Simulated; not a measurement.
# Bi2O9SrTa2, r2SCAN: a self-consistent calculation at fixed positions

Program: an electronic-structure code (development build), plane waves with its own PAW datasets. The cell is strained, with displaced atoms. It was generated, and needn't be a real material.

## Input

Lengths are in Å, energies in eV and positions fractional. Keys for the starting density, mixing and convergence are left out.

```yaml
crystal:
  lattice:
    - [-2.27199519, 1.78365762, 13.06254081]
    - [1.66337264, -2.13001137, 13.02157631]
    - [2.2765486, 2.13456478, -13.11663879]
  atoms:
    - { symbol: Bi, position: [0.2290677, 0.23111182, 0.05027189] }
    - { symbol: Bi, position: [0.80027482, 0.80770471, 0.01063398] }
    - { symbol: O, position: [0.48518516, 0.51695711, 0.99741866] }
    - { symbol: O, position: [0.35153871, 0.3599533, 0.01476461] }
    - { symbol: O, position: [0.64454779, 0.67013362, 0.00914494] }
    - { symbol: Sr, position: [0.01127032, 0.02578622, 0.03629486] }
    - { symbol: O, position: [0.75224946, 0.26732015, 0.51074301] }
    - { symbol: O, position: [0.28349538, 0.76343048, 0.54649427] }
    - { symbol: O, position: [0.58619931, 0.13609645, 0.56763937] }
    - { symbol: O, position: [0.04677296, 0.59367092, 0.49038577] }
    - { symbol: O, position: [0.4580007, 0.90579574, 0.51397106] }
    - { symbol: O, position: [0.93920773, 0.40230295, 0.48893748] }
    - { symbol: Ta, position: [0.43050178, 0.40727895, 0.00942961] }
    - { symbol: Ta, position: [0.57974974, 0.62594003, 0.02942368] }
kpoints:
  mp_grid: { grid: [5, 5, 6], shift: [0.0, 0.0, 0.5] }
magnetization:
  spin_polarized: false
scf:
  occupations: { method: fermi_dirac }
  lower_state_search: "off"
hamiltonian:
  pseudopotentials: { kind: paw }
  xc: r2scan
basis:
  ecutwfc: 500
```

## Result

- Free energy: -53393.2735 eV per cell, -3813.8053 eV per atom (its zero depends on the PAW datasets)
- Energy extrapolated to zero smearing: -53393.2531 eV per cell
- Valence electrons: 120
- k-points at the start of the run: 75
- Spin: not polarised

Electrons near each atom are the smooth valence density's integral over a sphere (radii in Å: Bi 1.40, O 0.95, Sr 1.40, Ta 1.40). The spheres may overlap, only waves up to 11 Å⁻¹ are summed, and the values aren't ionic charges.

| Atom | Electrons |
|---|---|
| Bi 1 | 12.54 |
| Bi 2 | 12.56 |
| O 3 | 5.69 |
| O 4 | 5.85 |
| O 5 | 5.88 |
| Sr 6 | 8.02 |
| O 7 | 5.70 |
| O 8 | 5.71 |
| O 9 | 5.83 |
| O 10 | 5.83 |
| O 11 | 5.83 |
| O 12 | 5.83 |
| Ta 13 | 12.26 |
| Ta 14 | 12.45 |

Long-wave Fourier components of the smooth valence density, as the integral over the cell of the density times exp(-iG·r), in electrons:

| h k l | d, Å | Re | Im |
|---|---|---|---|
| 1 1 -1 | 13.027 | 1.24 | 0.36 |
| 2 2 -2 | 6.514 | 6.23 | -0.90 |
| 3 3 -3 | 4.342 | -23.2 | 1.32 |
| 1 0 -1 | 3.920 | -13.7 | 0.71 |
| 0 1 -1 | 3.889 | -10.1 | -0.05 |
| 0 1 0 | 3.865 | -13.9 | -0.23 |
| 1 0 0 | 3.858 | -16.3 | 0.96 |
| 2 1 -2 | 3.651 | -4.65 | 0.68 |
| 1 2 -2 | 3.607 | -4.04 | 0.01 |
| 2 1 -1 | 3.535 | -1.63 | 1.16 |
| 1 2 -1 | 3.523 | -1.13 | 0.46 |
| 4 4 -4 | 3.257 | -10.6 | 0.24 |
| 3 2 -3 | 3.215 | 27.9 | 1.53 |
| 2 3 -3 | 3.173 | 30.2 | 2.71 |

This state isn't known to be the ground state.
